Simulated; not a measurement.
# Pt4Hg2Se6, r2SCAN: a self-consistent calculation at fixed positions

Program: an electronic-structure code (development build), plane waves with its own PAW datasets. The cell is a known structure type with other elements put in, at an estimated volume, with no exact symmetry. It was generated, and needn't be a real material.

## Input

Lengths are in Å, energies in eV and positions fractional. Keys for the starting density, mixing and convergence are left out.

```yaml
crystal:
  lattice:
    - [7.33136943, -0.16521805, -0.00564294]
    - [-0.16521805, 7.26741212, 0.10287958]
    - [-0.00406712, 0.07414562, 5.24154598]
  atoms:
    - { symbol: Pt, position: [0.010128, 0.006211, 0.008611] }
    - { symbol: Pt, position: [0.479317, 0.998935, 0.968196] }
    - { symbol: Pt, position: [0.993583, 0.509742, 0.008688] }
    - { symbol: Pt, position: [0.517869, 0.516286, 0.010018] }
    - { symbol: Hg, position: [0.333319, 0.636752, 0.395072] }
    - { symbol: Hg, position: [0.691443, 0.347238, 0.620427] }
    - { symbol: Se, position: [0.831491, 0.194401, 0.245722] }
    - { symbol: Se, position: [0.815195, 0.656065, 0.234912] }
    - { symbol: Se, position: [0.361736, 0.199148, 0.24439] }
    - { symbol: Se, position: [0.17296, 0.809433, 0.787944] }
    - { symbol: Se, position: [0.658858, 0.836344, 0.729152] }
    - { symbol: Se, position: [0.18325, 0.346117, 0.708363] }
kpoints:
  mp_grid: { grid: [3, 3, 4], shift: [0.0, 0.0, 0.0] }
magnetization:
  spin_polarized: false
scf:
  occupations: { method: tetrahedron }
  lower_state_search: "off"
hamiltonian:
  pseudopotentials: { kind: paw }
  xc: r2scan
basis:
  ecutwfc: 500
```

## Result

- Free energy: -110667.5954 eV per cell, -9222.2996 eV per atom (its zero depends on the PAW datasets)
- Valence electrons: 208
- k-points at the start of the run: 19
- Spin: not polarised

Electrons near each atom are the smooth valence density's integral over a sphere (radii in Å: Pt 1.40, Hg 1.40, Se 1.40). The spheres may overlap, only waves up to 11 Å⁻¹ are summed, and the values aren't ionic charges.

| Atom | Electrons |
|---|---|
| Pt 1 | 17.03 |
| Pt 2 | 17.12 |
| Pt 3 | 17.21 |
| Pt 4 | 16.78 |
| Hg 5 | 18.55 |
| Hg 6 | 18.57 |
| Se 7 | 15.10 |
| Se 8 | 15.34 |
| Se 9 | 15.03 |
| Se 10 | 15.14 |
| Se 11 | 15.10 |
| Se 12 | 14.90 |

Long-wave Fourier components of the smooth valence density, as the integral over the cell of the density times exp(-iG·r), in electrons:

| h k l | d, Å | Re | Im |
|---|---|---|---|
| 1 0 0 | 7.326 | -7.04 | 1.53 |
| 0 1 0 | 7.260 | -16.1 | -0.42 |
| 1 -1 0 | 5.277 | -4.79 | -1.07 |
| 0 0 1 | 5.240 | 34.3 | 0.76 |
| 1 1 0 | 5.044 | 6.02 | -3.26 |
| 0 1 1 | 4.307 | 6.08 | 12.7 |
| 1 0 -1 | 4.263 | 4.79 | 1.16 |
| 1 0 1 | 4.261 | 19.1 | -1.92 |
| 0 1 -1 | 4.193 | 25.9 | -0.30 |
| 1 -1 -1 | 3.758 | 12.8 | -5.65 |
| 1 -1 1 | 3.680 | -0.04 | -19.8 |
| 1 1 1 | 3.669 | -13.5 | -8.40 |
| 2 0 0 | 3.663 | -4.47 | 3.75 |
| 0 2 0 | 3.630 | 0.83 | -1.56 |

This state isn't known to be the ground state.
